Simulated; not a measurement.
# LiSe, PBE: a self-consistent calculation at fixed positions

Program: an electronic-structure code (development build), plane waves with its own PAW datasets. The cell is a known structure type with other elements put in, then strained and with its atoms displaced. It was generated, and needn't be a real material.

## Input

Lengths are in Å, energies in eV and positions fractional. Keys for the starting density, mixing and convergence are left out.

```yaml
crystal:
  lattice:
    - [0.01336, 2.721164, 2.692895]
    - [2.726304, -0.005953, 2.712207]
    - [2.706286, 2.720459, 0.014065]
  atoms:
    - { symbol: Li, position: [0.011046, 0.975889, 0.003487] }
    - { symbol: Se, position: [0.487973, 0.499213, 0.491736] }
kpoints:
  mp_grid: { grid: [6, 6, 6], shift: [0.5, 0.0, 0.0] }
magnetization:
  spin_polarized: false
scf:
  occupations: { method: fermi_dirac }
  lower_state_search: "off"
hamiltonian:
  pseudopotentials: { kind: paw }
  xc: pbe
basis:
  ecutwfc: 420
```

## Result

- Free energy: -5674.9573 eV per cell, -2837.4786 eV per atom (its zero depends on the PAW datasets)
- Energy extrapolated to zero smearing: -5674.9247 eV per cell
- Valence electrons: 19
- k-points at the start of the run: 108
- Spin: not polarised

Electrons near each atom are the smooth valence density's integral over a sphere (radii in Å: Li 1.40, Se 1.40). The spheres may overlap, only waves up to 11 Å⁻¹ are summed, and the values aren't ionic charges.

| Atom | Electrons |
|---|---|
| Li 1 | 2.73 |
| Se 2 | 14.81 |

Long-wave Fourier components of the smooth valence density, as its integral over the cell times exp(-iG·r), in electrons:

| h k l | d, Å | Re | Im |
|---|---|---|---|
| 0 1 0 | 3.146 | -9.32 | 0.24 |
| 1 1 1 | 3.137 | -9.19 | -1.37 |
| 1 0 0 | 3.116 | -9.24 | -0.98 |
| 0 0 1 | 3.115 | -9.23 | -0.62 |
| 1 0 1 | 2.724 | 11.8 | 1.12 |
| 0 1 1 | 2.709 | 11.8 | 0.80 |
| 1 1 0 | 2.695 | 11.7 | 0.95 |
| 1 -1 0 | 1.923 | 8.86 | 0.21 |
| 1 2 1 | 1.923 | 8.80 | 1.33 |
| 1 1 2 | 1.919 | 8.77 | 1.42 |
| 0 1 -1 | 1.918 | 8.86 | -0.10 |
| 2 1 1 | 1.914 | 8.72 | 1.52 |
| 1 0 -1 | 1.899 | 8.82 | 0.11 |
| 1 -1 1 | 1.644 | -4.95 | -1.09 |

This state isn't known to be the ground state.
